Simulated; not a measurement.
# CPNAlOH4, PBE: a self-consistent calculation at fixed positions

Program: an electronic-structure code (development build), plane waves with its own PAW datasets. The system is an isolated atom, molecule or cluster in a periodic box.

## Input

Lengths are in Å, energies in eV and positions fractional. Keys for the starting density, mixing and convergence are left out.

```yaml
crystal:
  lattice:
    - [11.522437, 0.0, 0.0]
    - [0.0, 12.753007, 0.0]
    - [0.0, 0.0, 12.310853]
  atoms:
    - { symbol: C, position: [0.500191202, 0.58385586, 0.493586862] }
    - { symbol: P, position: [0.435841208, 0.510788701, 0.371716867] }
    - { symbol: "N", position: [0.438323432, 0.583771711, 0.579346848] }
    - { symbol: Al, position: [0.594075077, 0.404226443, 0.350607107], spin: 1.0 }
    - { symbol: O, position: [0.610333338, 0.635500574, 0.484374462] }
    - { symbol: H, position: [0.375201561, 0.443369712, 0.437519983] }
    - { symbol: H, position: [0.484789974, 0.624889645, 0.649392893] }
    - { symbol: H, position: [0.624798439, 0.319643469, 0.422817288] }
    - { symbol: H, position: [0.604833966, 0.680356531, 0.420032607] }
kpoints:
  mp_grid: { grid: [1, 1, 1], shift: [0.0, 0.0, 0.0] }
magnetization:
  spin_polarized: true
scf:
  occupations: { method: fermi_dirac }
hamiltonian:
  pseudopotentials: { kind: paw }
  xc: pbe
basis:
  ecutwfc: 420
```

## Result

- Free energy: -2554.9165 eV per cell, -283.8796 eV per atom (its zero depends on the PAW datasets)
- Energy extrapolated to zero smearing: -2554.9155 eV per cell
- Valence electrons: 27
- k-points at the start of the run: 1
- Spin: collinear
- Total spin moment of the cell: about 1.0 μB

Electrons near each atom are the smooth valence density's integral over a sphere (radii in Å: C 1.06, P 1.39, N 1.02, Al 1.40, O 0.95, H 0.66). The spheres may overlap, only waves up to 11 Å⁻¹ are summed, and the values aren't ionic charges. The spin moments are the program's own, from other spheres that don't overlap.

| Atom | Electrons | Spin moment, μB |
|---|---|---|
| C 1 | 4.75 | 0.00 |
| P 2 | 4.97 | 0.01 |
| N 3 | 5.28 | 0.00 |
| Al 4 | 2.19 | 0.02 |
| O 5 | 5.91 | 0.00 |
| H 6 | 0.77 | 0.01 |
| H 7 | 0.76 | 0.00 |
| H 8 | 0.74 | 0.04 |
| H 9 | 1.02 | 0.00 |

Long-wave Fourier components of the smooth valence density, as its integral over the cell times exp(-iG·r), in electrons:

| h k l | d, Å | Re | Im |
|---|---|---|---|
| 0 1 0 | 12.753 | -20.9 | 7.95 |
| 0 0 1 | 12.311 | -22.0 | -4.32 |
| 1 0 0 | 11.522 | -22.3 | 1.97 |
| 0 1 1 | 8.857 | 14.6 | -4.24 |
| 0 1 -1 | 8.857 | 19.0 | -11.2 |
| 1 1 0 | 8.550 | 16.6 | -6.99 |
| 1 -1 0 | 8.550 | 18.4 | 6.97 |
| 1 0 1 | 8.412 | 19.8 | 1.00 |
| 1 0 -1 | 8.412 | 16.8 | -5.10 |
| 1 1 1 | 7.022 | -11.6 | 4.46 |
| 1 1 -1 | 7.022 | -13.8 | 9.42 |
| 1 -1 1 | 7.022 | -18.1 | -8.97 |
| 1 -1 -1 | 7.022 | -13.1 | -3.78 |
| 0 2 0 | 6.377 | 7.66 | -11.5 |

This state isn't known to be the ground state.
